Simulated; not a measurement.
# F6MgPd, a composed functional: a self-consistent calculation at fixed positions

Program: an electronic-structure code (development build), plane waves with its own PAW datasets. The cell is strained, with displaced atoms. It was generated, and needn't be a real material.

## Input

Lengths are in Å, energies in eV and positions fractional. Keys for the starting density, mixing and convergence are left out.

```yaml
crystal:
  lattice:
    - [2.425521, 4.46555, 0.134403]
    - [-2.63916, 4.588895, 0.040677]
    - [0.15578, -2.926944, 4.373866]
  atoms:
    - { symbol: F, position: [0.250842, 0.632706, 0.770994] }
    - { symbol: F, position: [0.916011, 0.237851, 0.77543] }
    - { symbol: F, position: [0.626117, 0.905963, 0.770116] }
    - { symbol: F, position: [0.741124, 0.383796, 0.21736] }
    - { symbol: F, position: [0.083883, 0.74496, 0.216996] }
    - { symbol: F, position: [0.367209, 0.093602, 0.221075] }
    - { symbol: Mg, position: [0.485492, 0.484548, 0.482071] }
    - { symbol: Pd, position: [0.997348, 0.006597, 0.000801] }
kpoints:
  mp_grid: { grid: [3, 3, 2], shift: [0, 0, 0] }
magnetization:
  spin_polarized: false
scf:
  occupations: { method: fermi_dirac }
hamiltonian:
  pseudopotentials: { kind: paw }
  xc: { preset: r2scan0, exx: 0.381 }
basis:
  ecutwfc: 500
```

## Result

The hybrid ran on the mesh above. Its free energy and density were then corrected to a 4×4×4 mesh, by adding the change that an r2SCAN run showed between the two meshes.

- Free energy: -13765.2401 eV per cell, -1720.6550 eV per atom (its zero depends on the PAW datasets)
- Valence electrons: 70
- k-points at the start of the run: 10
- Spin: not polarised

Electrons near each atom are the smooth valence density's integral over a sphere (radii in Å: F 0.96, Mg 1.40, Pd 1.40). The spheres may overlap, only waves up to 11 Å⁻¹ are summed, and the values aren't ionic charges.

| Atom | Electrons |
|---|---|
| F 1 | 6.83 |
| F 2 | 6.77 |
| F 3 | 6.76 |
| F 4 | 6.82 |
| F 5 | 6.75 |
| F 6 | 6.80 |
| Mg 7 | 9.21 |
| Pd 8 | 18.32 |

Long-wave Fourier components of the smooth valence density, as its integral over the cell times exp(-iG·r), in electrons:

| h k l | d, Å | Re | Im |
|---|---|---|---|
| 0 0 1 | 4.427 | 12.4 | -0.78 |
| 0 1 0 | 4.251 | 7.68 | -0.80 |
| 1 1 -1 | 4.226 | 7.39 | -1.77 |
| 1 0 0 | 4.178 | 7.62 | -0.70 |
| 1 1 0 | 3.811 | 23.7 | 0.99 |
| 0 1 -1 | 3.755 | 23.7 | -1.79 |
| 1 0 -1 | 3.539 | 23.1 | 0.05 |
| 1 0 1 | 2.704 | 15.0 | 1.63 |
| 0 1 1 | 2.656 | 14.1 | 1.70 |
| 1 2 -1 | 2.647 | 3.24 | 0.11 |
| 1 1 -2 | 2.625 | 14.0 | -0.33 |
| 2 1 -1 | 2.535 | -0.66 | 1.12 |
| 1 -1 0 | 2.529 | 3.14 | 0.22 |
| 1 1 1 | 2.333 | 2.87 | -1.70 |

This state isn't known to be the ground state.
